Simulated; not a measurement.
# Ce2Cr2Ge6, r2SCAN: a self-consistent calculation at fixed positions

Program: an electronic-structure code (development build), plane waves with its own PAW datasets. The cell is a slab in vacuum. It was generated, and needn't be a real material.

## Input

Lengths are in Å, energies in eV and positions fractional. Keys for the starting density, mixing and convergence are left out.

```yaml
crystal:
  lattice:
    - [6.215303, 0.0, 0.0]
    - [-0.00988, -5.750915, 0.0]
    - [0.0, 0.0, 21.75896842]
  atoms:
    - { symbol: Ce, position: [0.961699, 0.760964, 0.55954501] }
    - { symbol: Ce, position: [0.483466, 0.250936, 0.47153165] }
    - { symbol: Cr, position: [0.981295, 0.991808, 0.39970315] }
    - { symbol: Cr, position: [0.98654, 0.484493, 0.39064352] }
    - { symbol: Ge, position: [0.957342, 0.274988, 0.48373668] }
    - { symbol: Ge, position: [0.659782, 0.74904, 0.45500721] }
    - { symbol: Ge, position: [0.180107, 0.248912, 0.60935648] }
    - { symbol: Ge, position: [0.439786, 0.760254, 0.53629767] }
    - { symbol: Ge, position: [0.776166, 0.252274, 0.59658175] }
    - { symbol: Ge, position: [0.242817, 0.774819, 0.43687427] }
kpoints:
  mp_grid: { grid: [3, 3, 1], shift: [0.0, 0.5, 0.0] }
magnetization:
  spin_polarized: false
scf:
  occupations: { method: cold, width: 0.0559 }
  lower_state_search: standard
hamiltonian:
  pseudopotentials: { kind: paw }
  xc: r2scan
efield:
  axis: 3
  dipole_correction: true
  amplitude: 0.193
basis:
  ecutwfc: 500
```

## Result

- Free energy: -45754.9989 eV per cell, -4575.4999 eV per atom (its zero depends on the PAW datasets)
- Energy extrapolated to zero smearing: -45755.0010 eV per cell
- Valence electrons: 136
- k-points at the start of the run: 5
- Spin: not polarised

Electrons near each atom are the smooth valence density's integral over a sphere (radii in Å: Ce 1.40, Cr 1.40, Ge 1.40). The spheres may overlap, only waves up to 11 Å⁻¹ are summed, and the values aren't ionic charges.

| Atom | Electrons |
|---|---|
| Ce 1 | 9.27 |
| Ce 2 | 9.26 |
| Cr 3 | 13.25 |
| Cr 4 | 13.03 |
| Ge 5 | 13.08 |
| Ge 6 | 13.18 |
| Ge 7 | 12.66 |
| Ge 8 | 13.11 |
| Ge 9 | 12.81 |
| Ge 10 | 13.26 |

Long-wave Fourier components of the smooth valence density, as its integral over the cell times exp(-iG·r), in electrons:

| h k l | d, Å | Re | Im |
|---|---|---|---|
| 0 0 1 | 21.759 | -120 | -5.62 |
| 0 0 2 | 10.880 | 78.8 | 10.3 |
| 0 0 3 | 7.253 | -29.3 | -13.3 |
| 1 0 0 | 6.215 | 26.3 | 1.46 |
| 1 0 1 | 5.976 | -19.2 | -9.90 |
| 1 0 -1 | 5.976 | -19.7 | 6.21 |
| 0 1 0 | 5.751 | 1.29 | -0.73 |
| 0 1 1 | 5.560 | 12.5 | -2.03 |
| 0 1 -1 | 5.560 | -15.4 | -2.61 |
| 0 0 4 | 5.440 | -10.7 | 14.7 |
| 1 0 2 | 5.397 | 2.56 | 14.9 |
| 1 0 -2 | 5.397 | 1.96 | -9.49 |
| 0 1 2 | 5.084 | -19.7 | 9.42 |
| 0 1 -2 | 5.084 | 23.2 | 9.38 |

This state isn't known to be the ground state.
